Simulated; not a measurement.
# MnRh2Ge, a composed functional: a self-consistent calculation at fixed positions

Program: an electronic-structure code (development build), plane waves with its own PAW datasets. The cell is a known structure type with other elements put in, then strained and with its atoms displaced. It was generated, and needn't be a real material.

## Input

Lengths are in Å, energies in eV and positions fractional. Keys for the starting density, mixing and convergence are left out.

```yaml
crystal:
  lattice:
    - [0.022252, 2.981512, 3.014508]
    - [2.977628, 0.013266, 3.023494]
    - [2.976675, 2.989545, 0.014219]
  atoms:
    - { symbol: Mn, position: [0.001652, 0.962941, 0.005896], spin: 4.5 }
    - { symbol: Rh, position: [0.168503, 0.245669, 0.242886], spin: 1.0 }
    - { symbol: Rh, position: [0.773131, 0.770882, 0.75328], spin: 1.0 }
    - { symbol: Ge, position: [0.51822, 0.54968, 0.440629] }
kpoints:
  mp_grid: { grid: [3, 3, 3], shift: [0, 0, 0] }
magnetization:
  spin_polarized: true
scf:
  occupations: { method: fermi_dirac, width: 0.066 }
hamiltonian:
  pseudopotentials: { kind: paw }
  xc:
    exchange: pbe
    correlation: pbe
    exx: [{ coeff: 0.334, omega: 0.828 }, { coeff: 0.032 }]
basis:
  ecutwfc: 420
```

## Result

The hybrid ran on the mesh above. Its free energy and density were then corrected to a 5×5×5 mesh, by adding the change that a PBE run showed between the two meshes.

- Free energy: -21006.4624 eV per cell, -5251.6156 eV per atom (its zero depends on the PAW datasets)
- Valence electrons: 63
- k-points at the start of the run: 14
- Spin: collinear
- Total spin moment of the cell: about 4.5 μB

Electrons near each atom are the smooth valence density's integral over a sphere (radii in Å: Mn 1.40, Rh 1.40, Ge 1.40). The spheres may overlap, only waves up to 11 Å⁻¹ are summed, and the values aren't ionic charges. The spin moments are the program's own, from other spheres that don't overlap.

| Atom | Electrons | Spin moment, μB |
|---|---|---|
| Mn 1 | 14.76 | 3.85 |
| Rh 2 | 16.79 | 0.23 |
| Rh 3 | 16.75 | 0.26 |
| Ge 4 | 13.62 | -0.02 |

Long-wave Fourier components of the smooth valence density, as the integral over the cell of the density times exp(-iG·r), in electrons:

| h k l | d, Å | Re | Im |
|---|---|---|---|
| 1 1 1 | 3.466 | -9.54 | 1.15 |
| 0 1 0 | 3.446 | 2.91 | 5.67 |
| 0 0 1 | 3.445 | 2.32 | -4.19 |
| 1 0 0 | 3.432 | 8.52 | 2.48 |
| 1 1 0 | 3.012 | -0.70 | -4.35 |
| 1 0 1 | 2.979 | -0.01 | -1.92 |
| 0 1 1 | 2.966 | -1.49 | 3.48 |
| 1 2 1 | 2.122 | 27.0 | 1.64 |
| 2 1 1 | 2.120 | 25.2 | 3.45 |
| 0 1 -1 | 2.116 | 28.1 | -3.60 |
| 1 1 2 | 2.109 | 27.7 | 5.53 |
| 1 0 -1 | 2.105 | 28.2 | -0.96 |
| 1 -1 0 | 2.094 | 28.5 | 2.81 |
| 2 2 1 | 1.818 | 8.41 | 8.16 |

This state isn't known to be the ground state. The atoms' spin moments are those before the correction to the finer mesh.
